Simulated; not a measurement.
# HfPb, r2SCAN: a self-consistent calculation at fixed positions

Program: an electronic-structure code (development build), plane waves with its own PAW datasets. The cell is a known structure type with other elements put in, at an estimated volume. It was generated, and needn't be a real material.

## Input

Lengths are in Å, energies in eV and positions fractional. Keys for the starting density, mixing and convergence are left out.

```yaml
crystal:
  lattice:
    - [0.0, 3.115504, 3.115504]
    - [3.115504, 0.0, 3.115504]
    - [3.115504, 3.115504, 0.0]
  atoms:
    - { symbol: Hf, position: [0.0, 0.0, 0.0] }
    - { symbol: Pb, position: [0.5, 0.5, 0.5] }
kpoints:
  mp_grid: { grid: [5, 5, 5], shift: [0.0, 0.0, 0.0] }
magnetization:
  spin_polarized: false
scf:
  occupations: { method: fermi_dirac, width: 0.0894 }
  lower_state_search: "off"
hamiltonian:
  pseudopotentials: { kind: paw }
  xc: r2scan
basis:
  ecutwfc: 500
```

## Result

- Free energy: -27653.3954 eV per cell, -13826.6977 eV per atom (its zero depends on the PAW datasets)
- Energy extrapolated to zero smearing: -27653.3827 eV per cell
- Valence electrons: 40
- k-points at the start of the run: 10
- Spin: not polarised

Electrons near each atom are the smooth valence density's integral over a sphere (radii in Å: Hf 1.40, Pb 1.40). The spheres may overlap, only waves up to 11 Å⁻¹ are summed, and the values aren't ionic charges.

| Atom | Electrons |
|---|---|
| Hf 1 | 23.60 |
| Pb 2 | 12.24 |

Long-wave Fourier components of the smooth valence density, as its integral over the cell times exp(-iG·r), in electrons:

| h k l | d, Å | Re | Im |
|---|---|---|---|
| 0 1 0 | 3.598 | 10.2 | 0.00 |
| 1 0 0 | 3.598 | 10.2 | 0.00 |
| 0 0 1 | 3.598 | 10.2 | 0.00 |
| 1 1 1 | 3.598 | 10.2 | 0.00 |
| 0 1 1 | 3.115 | 25.5 | 0.00 |
| 1 0 1 | 3.115 | 25.5 | 0.00 |
| 1 1 0 | 3.115 | 25.5 | 0.00 |
| 0 1 -1 | 2.203 | 18.5 | 0.00 |
| 1 0 -1 | 2.203 | 18.5 | 0.00 |
| 1 1 2 | 2.203 | 18.5 | 0.00 |
| 1 2 1 | 2.203 | 18.5 | 0.00 |
| 1 -1 0 | 2.203 | 18.5 | 0.00 |
| 2 1 1 | 2.203 | 18.5 | 0.00 |
| 0 2 1 | 1.879 | 7.60 | 0.00 |

This state isn't known to be the ground state.
